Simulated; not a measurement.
# PbZn, ωPBEh: a self-consistent calculation at fixed positions

Program: an electronic-structure code (development build), plane waves with its own PAW datasets. The cell is a known structure type with other elements put in, at an estimated volume. It was generated, and needn't be a real material.

## Input

Lengths are in Å, energies in eV and positions fractional. Keys for the starting density, mixing and convergence are left out.

```yaml
crystal:
  lattice:
    - [0.0, 2.810083, 2.810083]
    - [2.810083, 0.0, 2.810083]
    - [2.810083, 2.810083, 0.0]
  atoms:
    - { symbol: Pb, position: [0.0, 0.0, 0.0] }
    - { symbol: Zn, position: [0.5, 0.5, 0.5] }
kpoints:
  mp_grid: { grid: [3, 3, 3], shift: [0, 0, 0] }
magnetization:
  spin_polarized: false
scf:
  occupations: { method: fermi_dirac, width: 0.0538 }
hamiltonian:
  pseudopotentials: { kind: paw }
  xc: wpbeh
basis:
  ecutwfc: 420
```

## Result

The hybrid ran on the mesh above. Its free energy and density were then corrected to a 6×6×6 mesh, by adding the change that a PBE run showed between the two meshes.

- Free energy: -15216.2848 eV per cell, -7608.1424 eV per atom (its zero depends on the PAW datasets)
- Valence electrons: 26
- k-points at the start of the run: 4
- Spin: not polarised

Electrons near each atom are the smooth valence density's integral over a sphere (radii in Å: Pb 1.40, Zn 1.40). The spheres may overlap, only waves up to 11 Å⁻¹ are summed, and the values aren't ionic charges.

| Atom | Electrons |
|---|---|
| Pb 1 | 12.10 |
| Zn 2 | 11.22 |

Long-wave Fourier components of the smooth valence density, as its integral over the cell times exp(-iG·r), in electrons:

| h k l | d, Å | Re | Im |
|---|---|---|---|
| 0 1 0 | 3.245 | -0.72 | 0.00 |
| 1 0 0 | 3.245 | -0.72 | 0.00 |
| 0 0 1 | 3.245 | -0.72 | 0.00 |
| 1 1 1 | 3.245 | -0.72 | 0.00 |
| 0 1 1 | 2.810 | 15.0 | 0.00 |
| 1 0 1 | 2.810 | 15.0 | 0.00 |
| 1 1 0 | 2.810 | 15.0 | 0.00 |
| 1 -1 0 | 1.987 | 10.6 | 0.00 |
| 0 1 -1 | 1.987 | 10.6 | 0.00 |
| 1 0 -1 | 1.987 | 10.6 | 0.00 |
| 1 2 1 | 1.987 | 10.6 | 0.00 |
| 2 1 1 | 1.987 | 10.6 | 0.00 |
| 1 1 2 | 1.987 | 10.6 | 0.00 |
| 0 2 1 | 1.694 | -2.46 | 0.00 |

This state isn't known to be the ground state.
